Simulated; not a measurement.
# GeAg2S4Ba, PBE: a self-consistent calculation at fixed positions

Program: an electronic-structure code (development build), plane waves with its own PAW datasets. The cell is strained, with displaced atoms. It was generated, and needn't be a real material.

## Input

Lengths are in Å, energies in eV and positions fractional. Keys for the starting density, mixing and convergence are left out.

```yaml
crystal:
  lattice:
    - [-3.472615, 3.446943, 4.07664]
    - [3.516744, -3.503926, 4.162756]
    - [3.484825, 3.516136, -4.125172]
  atoms:
    - { symbol: Ge, position: [0.497457, 0.511682, 0.002939] }
    - { symbol: Ag, position: [0.745686, 0.228037, 0.493772] }
    - { symbol: Ag, position: [0.254781, 0.756602, 0.507145] }
    - { symbol: S, position: [0.527355, 0.532566, 0.367352] }
    - { symbol: S, position: [0.468151, 0.854088, 0.008874] }
    - { symbol: S, position: [0.156877, 0.168817, 0.629627] }
    - { symbol: S, position: [0.841497, 0.468108, 0.997108] }
    - { symbol: Ba, position: [0.012461, 0.015815, 0.008575] }
kpoints:
  mp_grid: { grid: [4, 4, 4], shift: [0.0, 0.5, 0.5] }
magnetization:
  spin_polarized: false
scf:
  occupations: { method: gaussian, width: 0.013 }
  lower_state_search: "off"
hamiltonian:
  pseudopotentials: { kind: paw }
  xc: pbe
basis:
  ecutwfc: 420
```

## Result

- Free energy: -29040.0426 eV per cell, -3630.0053 eV per atom (its zero depends on the PAW datasets)
- Energy extrapolated to zero smearing: -29040.0426 eV per cell
- Valence electrons: 86
- k-points at the start of the run: 32
- Spin: not polarised

Electrons near each atom are the smooth valence density's integral over a sphere (radii in Å: Ge 1.40, Ag 1.40, S 1.32, Ba 1.40). The spheres may overlap, only waves up to 11 Å⁻¹ are summed, and the values aren't ionic charges.

| Atom | Electrons |
|---|---|
| Ge 1 | 13.29 |
| Ag 2 | 17.97 |
| Ag 3 | 17.92 |
| S 4 | 5.35 |
| S 5 | 5.37 |
| S 6 | 5.36 |
| S 7 | 5.31 |
| Ba 8 | 7.31 |

Long-wave Fourier components of the smooth valence density, as the integral over the cell of the density times exp(-iG·r), in electrons:

| h k l | d, Å | Re | Im |
|---|---|---|---|
| 0 1 0 | 5.364 | -6.46 | 0.00 |
| 0 1 -1 | 5.355 | -11.1 | 0.38 |
| 1 0 -1 | 5.307 | -9.79 | -1.03 |
| 1 0 0 | 5.282 | -10.4 | -0.81 |
| 0 0 1 | 4.946 | -11.3 | -0.70 |
| 1 -1 0 | 4.928 | -11.7 | 2.99 |
| 1 1 -1 | 4.119 | -19.4 | -2.44 |
| 1 -1 -1 | 3.501 | 32.9 | -0.36 |
| 1 -1 1 | 3.481 | 33.2 | -1.28 |
| 0 2 -1 | 3.188 | 39.5 | 10.2 |
| 1 1 -2 | 3.169 | 38.9 | -8.20 |
| 1 1 0 | 3.162 | 38.5 | -8.89 |
| 2 0 -1 | 3.134 | 38.6 | 9.19 |
| 1 -2 0 | 2.936 | -8.93 | 5.02 |

This state isn't known to be the ground state.
